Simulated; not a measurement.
# Cu2I2Ni, revPBE with spin-orbit coupling: a self-consistent calculation at fixed positions

Program: an electronic-structure code (development build), plane waves with its own PAW datasets. The cell is a crystal's, with a point defect. It was generated, and needn't be a real material.

## Input

Lengths are in Å, energies in eV and positions fractional. Keys for the starting density, mixing and convergence are left out.

```yaml
crystal:
  lattice:
    - [-3.240964, 0.051861, 3.306774]
    - [3.144294, -0.050418, 3.210103]
    - [-0.102279, 6.479037, 0.001443]
  atoms:
    - { symbol: Cu, position: [0.001591, 0.492052, 0.228996] }
    - { symbol: Cu, position: [0.484416, 0.999635, 0.753363] }
    - { symbol: I, position: [0.019621, 0.991845, 0.000718] }
    - { symbol: I, position: [0.521436, 0.524714, 0.496945] }
    - { symbol: Ni, position: [0.098691, 0.999701, 0.476868] }
kpoints:
  mp_grid: { grid: [4, 4, 3], shift: [0.5, 0.5, 0.0] }
magnetization:
  noncollinear: true
  spin_orbit: true
scf:
  occupations: { method: gaussian, width: 0.1332 }
hamiltonian:
  pseudopotentials: { kind: paw_fr }
  xc: revpbe
basis:
  ecutwfc: 420
```

## Result

- Free energy: -34144.9363 eV per cell, -6828.9873 eV per atom (its zero depends on the PAW datasets)
- Energy extrapolated to zero smearing: -34144.9222 eV per cell
- Valence electrons: 90
- k-points at the start of the run: 24
- Spin: spinor wavefunctions, with every site's spin moment under 0.01 μB

Electrons near each atom are the smooth valence density's integral over a sphere (radii in Å: Cu 1.40, I 1.40, Ni 1.38). The spheres may overlap, only waves up to 11 Å⁻¹ are summed, and the values aren't ionic charges.

| Atom | Electrons |
|---|---|
| Cu 1 | 18.25 |
| Cu 2 | 18.27 |
| I 3 | 15.12 |
| I 4 | 15.03 |
| Ni 5 | 17.14 |

Long-wave Fourier components of the smooth valence density, as its integral over the cell times exp(-iG·r), in electrons:

| h k l | d, Å | Re | Im |
|---|---|---|---|
| 0 0 1 | 6.477 | -14.0 | -2.65 |
| 1 0 0 | 4.628 | 13.0 | -10.9 |
| 0 1 0 | 4.492 | 15.9 | 1.94 |
| 1 0 1 | 3.807 | 13.7 | -27.7 |
| 0 1 -1 | 3.731 | 7.82 | -30.9 |
| 1 0 -1 | 3.725 | 13.1 | 38.5 |
| 0 1 1 | 3.652 | 6.05 | 28.0 |
| 1 1 0 | 3.257 | 2.49 | -14.2 |
| 0 0 2 | 3.238 | 5.37 | 1.05 |
| 1 -1 0 | 3.190 | 2.59 | -10.4 |
| 1 1 -1 | 2.910 | -12.3 | 11.6 |
| 1 1 1 | 2.910 | -12.9 | 7.84 |
| 1 -1 1 | 2.899 | -12.0 | 4.07 |
| 1 -1 -1 | 2.827 | -14.0 | 7.76 |

This state isn't known to be the ground state.
